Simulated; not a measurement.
# SnSrLi2Te4, r2SCAN with spin-orbit coupling: a self-consistent calculation at fixed positions

Program: an electronic-structure code (development build), plane waves with its own PAW datasets. The cell is a known structure type with other elements put in, at an estimated volume. It was generated, and needn't be a real material.

## Input

Lengths are in Å, energies in eV and positions fractional. Keys for the starting density, mixing and convergence are left out.

```yaml
crystal:
  lattice:
    - [-3.615622, 3.615622, 4.299218]
    - [3.615622, -3.615622, 4.299218]
    - [3.615622, 3.615622, -4.299218]
  atoms:
    - { symbol: Sn, position: [0.0, 0.0, 0.0] }
    - { symbol: Sr, position: [0.5, 0.5, 0.0] }
    - { symbol: Li, position: [0.25, 0.75, 0.5] }
    - { symbol: Li, position: [0.75, 0.25, 0.5] }
    - { symbol: Te, position: [0.03526, 0.03526, 0.4132] }
    - { symbol: Te, position: [0.96474, 0.37794, 0.0] }
    - { symbol: Te, position: [0.62206, 0.62206, 0.5868] }
    - { symbol: Te, position: [0.37794, 0.96474, 0.0] }
kpoints:
  mp_grid: { grid: [3, 3, 4], shift: [0.5, 0.5, 0.0] }
magnetization:
  noncollinear: true
  spin_orbit: true
scf:
  occupations: { method: gaussian, width: 0.0111 }
hamiltonian:
  pseudopotentials: { kind: paw_fr }
  xc: r2scan
basis:
  ecutwfc: 500
```

## Result

- Free energy: -37930.3610 eV per cell, -4741.2951 eV per atom (its zero depends on the PAW datasets)
- Energy extrapolated to zero smearing: -37930.3610 eV per cell
- Valence electrons: 94
- k-points at the start of the run: 14
- Spin: spinor wavefunctions, with every site's spin moment under 0.01 μB

Electrons near each atom are the smooth valence density's integral over a sphere (radii in Å: Sn 1.40, Sr 1.40, Li 1.40, Te 1.40). The spheres may overlap, only waves up to 11 Å⁻¹ are summed, and the values aren't ionic charges.

| Atom | Electrons |
|---|---|
| Sn 1 | 12.56 |
| Sr 2 | 7.98 |
| Li 3 | 2.78 |
| Li 4 | 2.78 |
| Te 5 | 14.32 |
| Te 6 | 14.32 |
| Te 7 | 14.32 |
| Te 8 | 14.32 |

Long-wave Fourier components of the smooth valence density, as its integral over the cell times exp(-iG·r), in electrons:

| h k l | d, Å | Re | Im |
|---|---|---|---|
| 0 1 0 | 5.534 | 10.9 | 0.00 |
| 0 1 -1 | 5.534 | 10.9 | 0.00 |
| 1 0 0 | 5.534 | 10.9 | 0.00 |
| 1 0 -1 | 5.534 | 10.9 | 0.00 |
| 0 0 1 | 5.113 | 17.3 | 0.00 |
| 1 -1 0 | 5.113 | 17.3 | 0.00 |
| 1 1 -1 | 4.299 | -14.3 | 0.00 |
| 1 -1 1 | 3.616 | -18.5 | 0.00 |
| 1 -1 -1 | 3.616 | -18.5 | 0.00 |
| 0 2 -1 | 3.291 | 16.1 | 31.7 |
| 1 1 0 | 3.291 | 16.1 | -31.7 |
| 1 1 -2 | 3.291 | 16.1 | -31.7 |
| 2 0 -1 | 3.291 | 16.1 | 31.7 |
| 0 1 1 | 3.027 | -0.60 | -16.9 |

This state isn't known to be the ground state.
